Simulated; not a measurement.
# V4Cs4O12, PBE +U: a self-consistent calculation at fixed positions

Program: an electronic-structure code (development build), plane waves with its own PAW datasets. The cell is a known structure type with other elements put in, at an estimated volume. It was generated, and needn't be a real material.

## Input

Lengths are in Å, energies in eV and positions fractional. Keys for the starting density, mixing and convergence are left out.

```yaml
crystal:
  lattice:
    - [3.07527071, 5.3265227, 0.0]
    - [-6.15054142, 10.65304539, 0.0]
    - [0.0, 0.0, 5.13493052]
  atoms:
    - { symbol: V, position: [0.0, 0.0, 0.0], spin: 2.0 }
    - { symbol: V, position: [0.0, 0.5, 0.0], spin: 2.0 }
    - { symbol: V, position: [0.0, 0.0, 0.5], spin: 2.0 }
    - { symbol: V, position: [0.0, 0.5, 0.5], spin: 2.0 }
    - { symbol: Cs, position: [0.3333, 0.1667, 0.75] }
    - { symbol: Cs, position: [0.3333, 0.6667, 0.75] }
    - { symbol: Cs, position: [0.6666, 0.33335, 0.25] }
    - { symbol: Cs, position: [0.6666, 0.83335, 0.25] }
    - { symbol: O, position: [0.16, 0.08, 0.25] }
    - { symbol: O, position: [0.16, 0.58, 0.25] }
    - { symbol: O, position: [0.84, 0.16, 0.75] }
    - { symbol: O, position: [0.84, 0.66, 0.75] }
    - { symbol: O, position: [0.68, 0.08, 0.25] }
    - { symbol: O, position: [0.68, 0.58, 0.25] }
    - { symbol: O, position: [0.84, 0.42, 0.75] }
    - { symbol: O, position: [0.84, 0.92, 0.75] }
    - { symbol: O, position: [0.16, 0.34, 0.25] }
    - { symbol: O, position: [0.16, 0.84, 0.25] }
    - { symbol: O, position: [0.32, 0.42, 0.75] }
    - { symbol: O, position: [0.32, 0.92, 0.75] }
kpoints:
  mp_grid: { grid: [4, 2, 4], shift: [0.0, 0.0, 0.5] }
magnetization:
  spin_polarized: true
scf:
  occupations: { method: fermi_dirac }
hamiltonian:
  pseudopotentials: { kind: paw }
  xc: pbe
  hubbard:
    projectors: all-electron-ortho-atomic
    sites: [{ species: V, l: d, u_eff: 5.82 }]
basis:
  ecutwfc: 420
```

## Result

- Free energy: -41120.7273 eV per cell, -2056.0364 eV per atom (its zero depends on the PAW datasets)
- Energy extrapolated to zero smearing: -41120.5074 eV per cell
- Valence electrons: 160
- k-points at the start of the run: 16 (the crystal's symmetry wasn't imposed)
- Spin: collinear
- Total spin moment of the cell: about 0.0 μB

Electrons near each atom are the smooth valence density's integral over a sphere (radii in Å: V 1.40, Cs 1.40, O 0.95). The spheres may overlap, only waves up to 11 Å⁻¹ are summed, and the values aren't ionic charges. The spin moments are the program's own, from other spheres that don't overlap.

| Atom | Electrons | Spin moment, μB |
|---|---|---|
| V 1 | 12.23 | 1.54 |
| V 2 | 12.23 | 1.54 |
| V 3 | 12.19 | 1.43 |
| V 4 | 12.19 | 1.42 |
| Cs 5 | 6.71 | -0.04 |
| Cs 6 | 6.71 | -0.04 |
| Cs 7 | 6.71 | -0.04 |
| Cs 8 | 6.71 | -0.04 |
| O 9 | 5.45 | -0.62 |
| O 10 | 5.47 | -0.52 |
| O 11 | 5.47 | -0.53 |
| O 12 | 5.45 | -0.61 |
| O 13 | 5.47 | -0.53 |
| O 14 | 5.47 | -0.53 |
| O 15 | 5.47 | -0.52 |
| O 16 | 5.45 | -0.62 |
| O 17 | 5.45 | -0.61 |
| O 18 | 5.47 | -0.53 |
| O 19 | 5.47 | -0.53 |
| O 20 | 5.47 | -0.53 |

Long-wave Fourier components of the smooth valence density, as its integral over the cell times exp(-iG·r), in electrons:

| h k l | d, Å | Re | Im |
|---|---|---|---|
| 1 1 0 | 6.151 | 0.02 | 0.00 |
| 1 0 0 | 5.327 | 45.0 | 0.00 |
| 0 2 0 | 5.327 | 45.0 | 0.00 |
| 1 2 0 | 5.327 | 45.0 | 0.00 |
| 0 0 1 | 5.135 | 0.02 | 0.00 |
| 0 1 1 | 4.626 | 0.03 | 0.00 |
| 0 1 -1 | 4.626 | -0.04 | 0.00 |
| 1 -1 0 | 4.027 | -0.06 | 0.00 |
| 1 3 0 | 4.027 | 0.05 | 0.00 |
| 1 0 1 | 3.697 | -0.83 | 0.00 |
| 1 0 -1 | 3.697 | 0.92 | 0.00 |
| 0 2 1 | 3.697 | -0.83 | 0.00 |
| 0 2 -1 | 3.697 | 0.94 | 0.00 |
| 1 2 1 | 3.697 | 0.94 | 0.00 |

This state isn't known to be the ground state.
